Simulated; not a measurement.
# Au4Zn4, r2SCAN: a self-consistent calculation at fixed positions

Program: an electronic-structure code (development build), plane waves with its own PAW datasets. The cell is strained, with displaced atoms. It was generated, and needn't be a real material.

## Input

Lengths are in Å, energies in eV and positions fractional. Keys for the starting density, mixing and convergence are left out.

```yaml
crystal:
  lattice:
    - [6.267962, 0.001547, -0.001469]
    - [0.001547, 6.285989, -0.009847]
    - [-0.000735, -0.004923, 3.141257]
  atoms:
    - { symbol: Au, position: [0.008342, 0.007887, 0.015381] }
    - { symbol: Au, position: [0.003696, 0.496513, 0.014704] }
    - { symbol: Au, position: [0.482053, 0.991916, 0.976746] }
    - { symbol: Au, position: [0.5006, 0.51059, 0.995506] }
    - { symbol: Zn, position: [0.259565, 0.232985, 0.499918] }
    - { symbol: Zn, position: [0.247152, 0.756311, 0.530107] }
    - { symbol: Zn, position: [0.729466, 0.249299, 0.51812] }
    - { symbol: Zn, position: [0.759677, 0.751891, 0.483752] }
kpoints:
  mp_grid: { grid: [3, 3, 6], shift: [0.5, 0.0, 0.0] }
magnetization:
  spin_polarized: false
scf:
  occupations: { method: fermi_dirac, width: 0.0357 }
  lower_state_search: "off"
hamiltonian:
  pseudopotentials: { kind: paw }
  xc: r2scan
basis:
  ecutwfc: 500
```

## Result

- Free energy: -65958.2388 eV per cell, -8244.7798 eV per atom (its zero depends on the PAW datasets)
- Energy extrapolated to zero smearing: -65958.2347 eV per cell
- Valence electrons: 124
- k-points at the start of the run: 28
- Spin: not polarised

Electrons near each atom are the smooth valence density's integral over a sphere (radii in Å: Au 1.40, Zn 1.40). The spheres may overlap, only waves up to 11 Å⁻¹ are summed, and the values aren't ionic charges.

| Atom | Electrons |
|---|---|
| Au 1 | 17.99 |
| Au 2 | 17.92 |
| Au 3 | 18.04 |
| Au 4 | 17.97 |
| Zn 5 | 11.47 |
| Zn 6 | 11.51 |
| Zn 7 | 11.34 |
| Zn 8 | 11.38 |

Long-wave Fourier components of the smooth valence density, as its integral over the cell times exp(-iG·r), in electrons:

| h k l | d, Å | Re | Im |
|---|---|---|---|
| 0 1 0 | 6.286 | 1.76 | 0.83 |
| 1 0 0 | 6.268 | -1.11 | -3.20 |
| 1 1 0 | 4.440 | 0.03 | -3.66 |
| 1 -1 0 | 4.437 | -0.04 | -3.32 |
| 0 2 0 | 3.143 | 14.2 | -2.09 |
| 0 0 1 | 3.141 | 14.3 | 1.56 |
| 2 0 0 | 3.134 | 14.2 | 0.36 |
| 0 1 -1 | 2.813 | -1.49 | -0.72 |
| 1 2 0 | 2.810 | -0.09 | -2.28 |
| 1 -2 0 | 2.809 | 2.15 | -2.04 |
| 1 0 -1 | 2.809 | -0.57 | 2.17 |
| 1 0 1 | 2.808 | 2.52 | -6.16 |
| 0 1 1 | 2.806 | -1.40 | 1.91 |
| 2 1 0 | 2.805 | -3.65 | 2.20 |

This state isn't known to be the ground state.
